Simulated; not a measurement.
# Cs, LDA: a self-consistent calculation at fixed positions

Program: an electronic-structure code (development build), plane waves with its own PAW datasets. The system is an isolated atom, molecule or cluster in a periodic box.

## Input

Lengths are in Å, energies in eV and positions fractional. Keys for the starting density, mixing and convergence are left out.

```yaml
crystal:
  lattice:
    - [9.540074, 0.0, 0.0]
    - [0.0, 8.326956, 0.0]
    - [0.0, 0.0, 11.460022]
  atoms:
    - { symbol: Cs, position: [0.543764, 0.942295, 0.412462] }
kpoints:
  mp_grid: { grid: [1, 1, 1], shift: [0.0, 0.0, 0.0] }
magnetization:
  spin_polarized: false
scf:
  occupations: { method: fermi_dirac, width: 0.062 }
  lower_state_search: "off"
hamiltonian:
  pseudopotentials: { kind: paw }
  xc: lda
basis:
  ecutwfc: 420
```

## Result

- Free energy: -5504.1970 eV per cell, -5504.1970 eV per atom (its zero depends on the PAW datasets)
- Energy extrapolated to zero smearing: -5504.1540 eV per cell
- Valence electrons: 9
- k-points at the start of the run: 1
- Spin: not polarised

Electrons near each atom are the smooth valence density's integral over a sphere (radii in Å: Cs 1.40). The spheres may overlap, only waves up to 11 Å⁻¹ are summed, and the values aren't ionic charges.

| Atom | Electrons |
|---|---|
| Cs 1 | 6.64 |

Long-wave Fourier components of the smooth valence density, as its integral over the cell times exp(-iG·r), in electrons:

| h k l | d, Å | Re | Im |
|---|---|---|---|
| 0 0 1 | 11.460 | -6.91 | -4.23 |
| 1 0 0 | 9.540 | -7.41 | 2.09 |
| 0 1 0 | 8.327 | 6.84 | 2.60 |
| 1 0 1 | 7.332 | 6.81 | 1.92 |
| 1 0 -1 | 7.332 | 4.81 | -5.20 |
| 0 1 1 | 6.736 | -4.14 | -5.35 |
| 0 1 -1 | 6.736 | -6.65 | 1.26 |
| 1 1 0 | 6.273 | -6.50 | -0.57 |
| 1 -1 0 | 6.273 | -5.25 | 3.89 |
| 0 0 2 | 5.730 | 2.86 | 5.63 |
| 1 1 1 | 5.503 | 4.88 | 3.62 |
| 1 1 -1 | 5.503 | 5.44 | -2.71 |
| 1 -1 1 | 5.503 | 6.05 | -0.53 |
| 1 -1 -1 | 5.503 | 2.27 | -5.63 |

This state isn't known to be the ground state.
